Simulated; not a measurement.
# Br8Th2, PBE: a self-consistent calculation at fixed positions

Program: an electronic-structure code (development build), plane waves with its own PAW datasets. The cell is a known structure type with other elements put in, at an estimated volume. It was generated, and needn't be a real material.

## Input

Lengths are in Å, energies in eV and positions fractional. Keys for the starting density, mixing and convergence are left out.

```yaml
crystal:
  lattice:
    - [-4.501921, 4.501921, 3.967939]
    - [4.501921, -4.501921, 3.967939]
    - [4.501921, 4.501921, -3.967939]
  atoms:
    - { symbol: Br, position: [0.196, 0.916, 0.28] }
    - { symbol: Br, position: [0.666, 0.886, 0.22] }
    - { symbol: Br, position: [0.636, 0.916, 0.72] }
    - { symbol: Br, position: [0.666, 0.446, 0.78] }
    - { symbol: Br, position: [0.554, 0.334, 0.22] }
    - { symbol: Br, position: [0.084, 0.804, 0.72] }
    - { symbol: Br, position: [0.114, 0.334, 0.78] }
    - { symbol: Br, position: [0.084, 0.364, 0.28] }
    - { symbol: Th, position: [0.0, 0.0, 0.0] }
    - { symbol: Th, position: [0.75, 0.25, 0.5] }
kpoints:
  mp_grid: { grid: [3, 3, 3], shift: [0.0, 0.0, 0.0] }
magnetization:
  spin_polarized: false
scf:
  occupations: { method: fermi_dirac }
  lower_state_search: "off"
hamiltonian:
  pseudopotentials: { kind: paw }
  xc: pbe
basis:
  ecutwfc: 420
```

## Result

- Free energy: -48747.5899 eV per cell, -4874.7590 eV per atom (its zero depends on the PAW datasets)
- Energy extrapolated to zero smearing: -48747.5899 eV per cell
- Valence electrons: 80
- k-points at the start of the run: 6
- Spin: not polarised

Electrons near each atom are the smooth valence density's integral over a sphere (radii in Å: Br 1.40, Th 1.40). The spheres may overlap, only waves up to 11 Å⁻¹ are summed, and the values aren't ionic charges.

| Atom | Electrons |
|---|---|
| Br 1 | 6.21 |
| Br 2 | 6.21 |
| Br 3 | 6.21 |
| Br 4 | 6.21 |
| Br 5 | 6.21 |
| Br 6 | 6.21 |
| Br 7 | 6.21 |
| Br 8 | 6.21 |
| Th 9 | 8.74 |
| Th 10 | 8.74 |

Long-wave Fourier components of the smooth valence density, as its integral over the cell times exp(-iG·r), in electrons:

| h k l | d, Å | Re | Im |
|---|---|---|---|
| 0 1 0 | 5.954 | 9.73 | -9.73 |
| 0 1 -1 | 5.954 | 9.73 | 9.73 |
| 1 0 0 | 5.954 | 9.73 | 9.73 |
| 1 0 -1 | 5.954 | 9.73 | -9.73 |
| 1 -1 1 | 4.502 | 14.7 | 0.00 |
| 1 -1 -1 | 4.502 | 14.7 | 0.00 |
| 1 -2 0 | 3.591 | 0.74 | -0.74 |
| 1 -2 1 | 3.591 | 0.74 | 0.74 |
| 0 1 1 | 3.591 | 0.74 | 0.74 |
| 1 0 1 | 3.591 | 0.74 | -0.74 |
| 1 0 -2 | 3.591 | 0.74 | 0.74 |
| 2 -1 0 | 3.591 | 0.74 | -0.74 |
| 2 -1 -1 | 3.591 | 0.74 | 0.74 |
| 0 1 -2 | 3.591 | 0.74 | -0.74 |

This state isn't known to be the ground state.
